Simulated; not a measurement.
# NaP, PBE with spin-orbit coupling: a self-consistent calculation at fixed positions

Program: an electronic-structure code (development build), plane waves with its own PAW datasets. The cell is a known structure type with other elements put in, at an estimated volume, with no exact symmetry. It was generated, and needn't be a real material.

## Input

Lengths are in Å, energies in eV and positions fractional. Keys for the starting density, mixing and convergence are left out.

```yaml
crystal:
  lattice:
    - [0.00210606, 2.69812912, 2.67554776]
    - [2.68353, 0.01115293, 2.66650089]
    - [2.68024931, 2.68580257, 0.01443262]
  atoms:
    - { symbol: Na, position: [0.980701, 0.012669, 0.005593] }
    - { symbol: P, position: [0.483701, 0.509704, 0.496309] }
kpoints:
  mp_grid: { grid: [6, 6, 6], shift: [0.5, 0.5, 0.5] }
magnetization:
  noncollinear: true
  spin_orbit: true
scf:
  occupations: { method: fermi_dirac }
hamiltonian:
  pseudopotentials: { kind: paw_fr }
  xc: pbe
basis:
  ecutwfc: 420
```

## Result

- Free energy: -2240.7349 eV per cell, -1120.3675 eV per atom (its zero depends on the PAW datasets)
- Energy extrapolated to zero smearing: -2240.6989 eV per cell
- Valence electrons: 14
- k-points at the start of the run: 108
- Spin: spinor wavefunctions, with every site's spin moment under 0.01 μB

Electrons near each atom are the smooth valence density's integral over a sphere (radii in Å: Na 1.40, P 1.39). The spheres may overlap, only waves up to 11 Å⁻¹ are summed, and the values aren't ionic charges.

| Atom | Electrons |
|---|---|
| Na 1 | 8.59 |
| P 2 | 4.10 |

Long-wave Fourier components of the smooth valence density, as the integral over the cell of the density times exp(-iG·r), in electrons:

| h k l | d, Å | Re | Im |
|---|---|---|---|
| 1 1 1 | 3.102 | 4.90 | -0.08 |
| 1 0 0 | 3.099 | 4.86 | 0.63 |
| 0 1 0 | 3.084 | 4.89 | -0.42 |
| 0 0 1 | 3.079 | 4.90 | -0.28 |
| 1 0 1 | 2.686 | 7.56 | 0.70 |
| 0 1 1 | 2.681 | 7.54 | -0.77 |
| 1 1 0 | 2.664 | 7.52 | 0.31 |
| 2 1 1 | 1.900 | 5.25 | 0.68 |
| 1 -1 0 | 1.898 | 5.19 | 1.05 |
| 1 1 2 | 1.897 | 5.29 | -0.13 |
| 1 2 1 | 1.891 | 5.26 | -0.37 |
| 1 0 -1 | 1.888 | 5.20 | 0.81 |
| 0 1 -1 | 1.883 | 5.25 | -0.24 |
| 2 1 2 | 1.622 | 4.45 | 0.42 |

This state isn't known to be the ground state.
